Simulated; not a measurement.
# Rb2KF6V, BLYP: a self-consistent calculation at fixed positions

Program: an electronic-structure code (development build), plane waves with its own PAW datasets. The cell is strained, with displaced atoms. It was generated, and needn't be a real material.

## Input

Lengths are in Å, energies in eV and positions fractional. Keys for the starting density, mixing and convergence are left out.

```yaml
crystal:
  lattice:
    - [-0.013558, 4.512095, 4.738534]
    - [4.304465, 0.157743, 4.567232]
    - [4.283987, 4.320315, 0.178222]
  atoms:
    - { symbol: Rb, position: [0.233739, 0.248843, 0.244105] }
    - { symbol: Rb, position: [0.748466, 0.74229, 0.737227] }
    - { symbol: K, position: [0.500433, 0.504685, 0.498556] }
    - { symbol: F, position: [0.780149, 0.219349, 0.22056] }
    - { symbol: F, position: [0.232561, 0.774816, 0.216796] }
    - { symbol: F, position: [0.223909, 0.773248, 0.770205] }
    - { symbol: F, position: [0.777497, 0.2158, 0.791019] }
    - { symbol: F, position: [0.224223, 0.22068, 0.780346] }
    - { symbol: F, position: [0.776163, 0.769159, 0.231096] }
    - { symbol: V, position: [0.995244, 0.990631, 0.013207] }
kpoints:
  mp_grid: { grid: [4, 4, 4], shift: [0.5, 0.0, 0.0] }
magnetization:
  spin_polarized: false
scf:
  occupations: { method: cold, width: 0.0556 }
  lower_state_search: "off"
hamiltonian:
  pseudopotentials: { kind: paw }
  xc: blyp
basis:
  ecutwfc: 420
```

## Result

- Free energy: -15898.2472 eV per cell, -1589.8247 eV per atom (its zero depends on the PAW datasets)
- Energy extrapolated to zero smearing: -15898.2351 eV per cell
- Valence electrons: 82
- k-points at the start of the run: 32
- Spin: not polarised

Electrons near each atom are the smooth valence density's integral over a sphere (radii in Å: Rb 1.40, K 1.40, F 0.96, V 1.40). The spheres may overlap, only waves up to 11 Å⁻¹ are summed, and the values aren't ionic charges.

| Atom | Electrons |
|---|---|
| Rb 1 | 7.44 |
| Rb 2 | 7.45 |
| K 3 | 8.00 |
| F 4 | 6.74 |
| F 5 | 6.73 |
| F 6 | 6.72 |
| F 7 | 6.73 |
| F 8 | 6.69 |
| F 9 | 6.71 |
| V 10 | 12.88 |

Long-wave Fourier components of the smooth valence density, as its integral over the cell times exp(-iG·r), in electrons:

| h k l | d, Å | Re | Im |
|---|---|---|---|
| 1 0 0 | 5.215 | 10.5 | 0.24 |
| 1 1 1 | 5.192 | 10.0 | 0.22 |
| 0 1 0 | 4.960 | 9.82 | 1.00 |
| 0 0 1 | 4.928 | 10.2 | -0.99 |
| 1 1 0 | 4.553 | 18.1 | -0.61 |
| 1 0 1 | 4.327 | 18.4 | -1.45 |
| 0 1 1 | 4.301 | 18.1 | -2.00 |
| 2 1 1 | 3.267 | 12.9 | 3.01 |
| 1 2 1 | 3.130 | 12.2 | 0.83 |
| 1 0 -1 | 3.123 | 12.2 | 0.85 |
| 1 -1 0 | 3.063 | 12.2 | 0.79 |
| 1 1 2 | 3.038 | 12.1 | 0.32 |
| 0 1 -1 | 3.021 | 12.1 | -0.62 |
| 2 1 0 | 2.780 | 0.55 | 0.84 |

This state isn't known to be the ground state.
